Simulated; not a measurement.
# LaPb, ωPBEh: a self-consistent calculation at fixed positions

Program: an electronic-structure code (development build), plane waves with its own PAW datasets. The cell is a known structure type with other elements put in, at an estimated volume. It was generated, and needn't be a real material.

## Input

Lengths are in Å, energies in eV and positions fractional. Keys for the starting density, mixing and convergence are left out.

```yaml
crystal:
  lattice:
    - [0.0, 3.217316, 3.217316]
    - [3.217316, 0.0, 3.217316]
    - [3.217316, 3.217316, 0.0]
  atoms:
    - { symbol: La, position: [0.0, 0.0, 0.0] }
    - { symbol: Pb, position: [0.5, 0.5, 0.5] }
kpoints:
  mp_grid: { grid: [3, 3, 3], shift: [0, 0, 0] }
magnetization:
  spin_polarized: false
scf:
  occupations: { method: fermi_dirac }
hamiltonian:
  pseudopotentials: { kind: paw }
  xc: wpbeh
basis:
  ecutwfc: 420
```

## Result

The hybrid ran on the mesh above. Its free energy and density were then corrected to a 5×5×5 mesh, by adding the change that a PBE run showed between the two meshes.

- Free energy: -18148.9152 eV per cell, -9074.4576 eV per atom (its zero depends on the PAW datasets)
- Valence electrons: 25
- k-points at the start of the run: 4
- Spin: not polarised

Electrons near each atom are the smooth valence density's integral over a sphere (radii in Å: La 1.40, Pb 1.40). The spheres may overlap, only waves up to 11 Å⁻¹ are summed, and the values aren't ionic charges.

| Atom | Electrons |
|---|---|
| La 1 | 8.19 |
| Pb 2 | 12.23 |

Long-wave Fourier components of the smooth valence density, as its integral over the cell times exp(-iG·r), in electrons:

| h k l | d, Å | Re | Im |
|---|---|---|---|
| 0 1 0 | 3.715 | -3.75 | 0.00 |
| 1 0 0 | 3.715 | -3.75 | 0.00 |
| 1 1 1 | 3.715 | -3.75 | 0.00 |
| 0 0 1 | 3.715 | -3.75 | 0.00 |
| 0 1 1 | 3.217 | 12.4 | 0.00 |
| 1 0 1 | 3.217 | 12.4 | 0.00 |
| 1 1 0 | 3.217 | 12.4 | 0.00 |
| 0 1 -1 | 2.275 | 7.40 | 0.00 |
| 1 0 -1 | 2.275 | 7.40 | 0.00 |
| 1 1 2 | 2.275 | 7.40 | 0.00 |
| 1 2 1 | 2.275 | 7.40 | 0.00 |
| 1 -1 0 | 2.275 | 7.40 | 0.00 |
| 2 1 1 | 2.275 | 7.40 | 0.00 |
| 0 1 2 | 1.940 | -2.71 | 0.00 |

This state isn't known to be the ground state.
